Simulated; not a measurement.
# FeSe2, r2SCANh: a self-consistent calculation at fixed positions

Program: an electronic-structure code (development build), plane waves with its own PAW datasets. The cell is a known structure type with other elements put in, at an estimated volume. It was generated, and needn't be a real material.

## Input

Lengths are in Å, energies in eV and positions fractional. Keys for the starting density, mixing and convergence are left out.

```yaml
crystal:
  lattice:
    - [0.0, 2.995862, 2.995862]
    - [2.995862, 0.0, 2.995862]
    - [2.995862, 2.995862, 0.0]
  atoms:
    - { symbol: Fe, position: [0.0, 0.0, 0.0], spin: 4.0 }
    - { symbol: Se, position: [0.25, 0.25, 0.25] }
    - { symbol: Se, position: [0.75, 0.75, 0.75] }
kpoints:
  mp_grid: { grid: [3, 3, 3], shift: [0, 0, 0] }
magnetization:
  spin_polarized: true
scf:
  occupations: { method: gaussian, width: 0.0897 }
hamiltonian:
  pseudopotentials: { kind: paw }
  xc: r2scanh
basis:
  ecutwfc: 500
```

## Result

The hybrid ran on the mesh above. Its free energy and density were then corrected to a 5×5×5 mesh, by adding the change that an r2SCAN run showed between the two meshes.

- Free energy: -15440.2091 eV per cell, -5146.7364 eV per atom (its zero depends on the PAW datasets)
- Valence electrons: 48
- Spin: collinear
- Total spin moment of the cell: about 2.4 μB

Electrons near each atom are the smooth valence density's integral over a sphere (radii in Å: Fe 1.40, Se 1.40). The spheres may overlap, only waves up to 11 Å⁻¹ are summed, and the values aren't ionic charges. The spin moments are the program's own, from other spheres that don't overlap.

| Atom | Electrons | Spin moment, μB |
|---|---|---|
| Fe 1 | 15.56 | 3.11 |
| Se 2 | 15.10 | -0.11 |
| Se 3 | 15.10 | -0.11 |

Long-wave Fourier components of the smooth valence density, as its integral over the cell times exp(-iG·r), in electrons:

| h k l | d, Å | Re | Im |
|---|---|---|---|
| 0 1 0 | 3.459 | 12.2 | 0.00 |
| 1 0 0 | 3.459 | 12.2 | 0.00 |
| 0 0 1 | 3.459 | 12.2 | 0.00 |
| 1 1 1 | 3.459 | 12.2 | 0.00 |
| 0 1 1 | 2.996 | -10.4 | 0.00 |
| 1 0 1 | 2.996 | -10.3 | 0.00 |
| 1 1 0 | 2.996 | -10.4 | 0.00 |
| 1 -1 0 | 2.118 | 25.4 | 0.00 |
| 0 1 -1 | 2.118 | 25.4 | 0.00 |
| 1 0 -1 | 2.118 | 25.2 | 0.00 |
| 1 2 1 | 2.118 | 25.2 | 0.00 |
| 2 1 1 | 2.118 | 25.4 | 0.00 |
| 1 1 2 | 2.118 | 25.4 | 0.00 |
| 0 2 1 | 1.807 | 7.48 | 0.00 |

This state isn't known to be the ground state.
